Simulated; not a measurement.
# SnCoS4Cu, PBE: a self-consistent calculation at fixed positions

Program: an electronic-structure code (development build), plane waves with its own PAW datasets. The cell is a crystal's, with a point defect. It was generated, and needn't be a real material.

## Input

Lengths are in Å, energies in eV and positions fractional. Keys for the starting density, mixing and convergence are left out.

```yaml
crystal:
  lattice:
    - [0.064206, 5.279721, -0.074523]
    - [5.293422, 0.064206, -0.003161]
    - [2.681974, 2.746471, -5.302262]
  atoms:
    - { symbol: Sn, position: [0.53821, 0.489592, 0.000983] }
    - { symbol: Co, position: [0.002681, 0.015745, 0.011623], spin: 3.0 }
    - { symbol: S, position: [0.391055, 0.354059, 0.735099] }
    - { symbol: S, position: [0.599594, 0.108296, 0.246049] }
    - { symbol: S, position: [0.847738, 0.892396, 0.735069] }
    - { symbol: S, position: [0.093478, 0.587654, 0.321277] }
    - { symbol: Cu, position: [0.734973, 0.267483, 0.506401], spin: 1.0 }
kpoints:
  mp_grid: { grid: [4, 4, 4], shift: [0.0, 0.0, 0.0] }
magnetization:
  spin_polarized: true
scf:
  occupations: { method: fermi_dirac }
hamiltonian:
  pseudopotentials: { kind: paw }
  xc: pbe
total_charge: 1
basis:
  ecutwfc: 420
```

## Result

- Free energy: -21389.9212 eV per cell, -3055.7030 eV per atom (its zero depends on the PAW datasets)
- Energy extrapolated to zero smearing: -21389.8354 eV per cell
- Valence electrons: 73
- k-points at the start of the run: 36
- Spin: collinear
- Total spin moment of the cell: about 2.4 μB

Electrons near each atom are the smooth valence density's integral over a sphere (radii in Å: Sn 1.40, Co 1.39, S 1.32, Cu 1.40). The spheres may overlap, only waves up to 11 Å⁻¹ are summed, and the values aren't ionic charges. The spin moments are the program's own, from other spheres that don't overlap.

| Atom | Electrons | Spin moment, μB |
|---|---|---|
| Sn 1 | 12.61 | 0.01 |
| Co 2 | 16.32 | 2.08 |
| S 3 | 5.51 | 0.01 |
| S 4 | 5.52 | 0.05 |
| S 5 | 5.40 | 0.01 |
| S 6 | 5.27 | 0.02 |
| Cu 7 | 19.21 | -0.07 |

Long-wave Fourier components of the smooth valence density, as its integral over the cell times exp(-iG·r), in electrons:

| h k l | d, Å | Re | Im |
|---|---|---|---|
| 0 0 1 | 5.262 | 6.41 | -0.09 |
| 1 0 1 | 4.771 | 3.11 | -15.0 |
| 0 1 1 | 4.729 | 7.91 | 13.1 |
| 0 1 0 | 4.727 | 2.52 | -19.9 |
| 1 0 0 | 4.665 | 1.96 | 19.8 |
| 1 1 1 | 3.783 | 6.94 | -3.47 |
| 1 -1 0 | 3.692 | 6.82 | -4.81 |
| 1 1 2 | 3.102 | 36.0 | -16.7 |
| 1 -1 1 | 3.050 | 35.1 | 10.2 |
| 1 1 0 | 3.042 | 33.0 | 7.24 |
| 1 -1 -1 | 2.995 | 34.8 | -6.88 |
| 1 0 2 | 2.960 | 6.78 | 15.1 |
| 0 1 2 | 2.925 | -0.94 | -18.1 |
| 0 1 -1 | 2.923 | 6.41 | 12.3 |

This state isn't known to be the ground state.
